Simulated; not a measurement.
# Ge2Tb2Ti2, PBE: a self-consistent calculation at fixed positions

Program: an electronic-structure code (development build), plane waves with its own PAW datasets. The cell is strained, with displaced atoms. It was generated, and needn't be a real material.

## Input

Lengths are in Å, energies in eV and positions fractional. Keys for the starting density, mixing and convergence are left out.

```yaml
crystal:
  lattice:
    - [4.195341, 6.6e-05, -0.000434]
    - [6.6e-05, 4.196859, -4.1e-05]
    - [-0.00082, -7.7e-05, 7.930731]
  atoms:
    - { symbol: Ge, position: [0.241522, 0.297379, 0.293971] }
    - { symbol: Ge, position: [0.708919, 0.808155, 0.772333] }
    - { symbol: Tb, position: [0.27892, 0.291038, 0.679836] }
    - { symbol: Tb, position: [0.696541, 0.765295, 0.332892] }
    - { symbol: Ti, position: [0.704895, 0.307575, 0.000273] }
    - { symbol: Ti, position: [0.219914, 0.737721, 0.013671] }
kpoints:
  mp_grid: { grid: [4, 4, 3], shift: [0.5, 0.5, 0.0] }
magnetization:
  spin_polarized: true
scf:
  occupations: { method: fermi_dirac, width: 0.0216 }
hamiltonian:
  pseudopotentials: { kind: paw }
  xc: pbe
basis:
  ecutwfc: 420
```

## Result

- Free energy: -33479.6015 eV per cell, -5579.9336 eV per atom (its zero depends on the PAW datasets)
- Energy extrapolated to zero smearing: -33479.5966 eV per cell
- Valence electrons: 90
- k-points at the start of the run: 24
- Spin: collinear
- Total spin moment of the cell: about 11.2 μB

Electrons near each atom are the smooth valence density's integral over a sphere (radii in Å: Ge 1.40, Tb 1.40, Ti 1.40). The spheres may overlap, only waves up to 11 Å⁻¹ are summed, and the values aren't ionic charges. The spin moments are the program's own, from other spheres that don't overlap.

| Atom | Electrons | Spin moment, μB |
|---|---|---|
| Ge 1 | 13.03 | -0.01 |
| Ge 2 | 13.09 | -0.01 |
| Tb 3 | 16.74 | 5.90 |
| Tb 4 | 16.75 | 5.91 |
| Ti 5 | 10.76 | -0.38 |
| Ti 6 | 10.72 | -0.41 |

Long-wave Fourier components of the smooth valence density, as its integral over the cell times exp(-iG·r), in electrons:

| h k l | d, Å | Re | Im |
|---|---|---|---|
| 0 0 1 | 7.931 | 4.25 | 0.04 |
| 0 1 0 | 4.197 | -5.51 | 0.70 |
| 1 0 0 | 4.195 | -10.5 | -1.15 |
| 0 0 2 | 3.965 | -18.6 | 8.78 |
| 0 1 -1 | 3.709 | -5.34 | 0.82 |
| 0 1 1 | 3.709 | 2.38 | 6.44 |
| 1 0 -1 | 3.709 | 0.63 | 5.41 |
| 1 0 1 | 3.708 | 3.11 | 1.78 |
| 1 1 0 | 2.967 | -26.3 | 6.85 |
| 1 -1 0 | 2.967 | 25.8 | 9.50 |
| 0 1 -2 | 2.882 | 11.6 | -1.91 |
| 0 1 2 | 2.882 | -16.9 | 3.46 |
| 1 0 -2 | 2.882 | 20.5 | 3.03 |
| 1 0 2 | 2.881 | -11.8 | -1.39 |

This state isn't known to be the ground state. An open f shell has many self-consistent states, and a run often ends in a higher one.
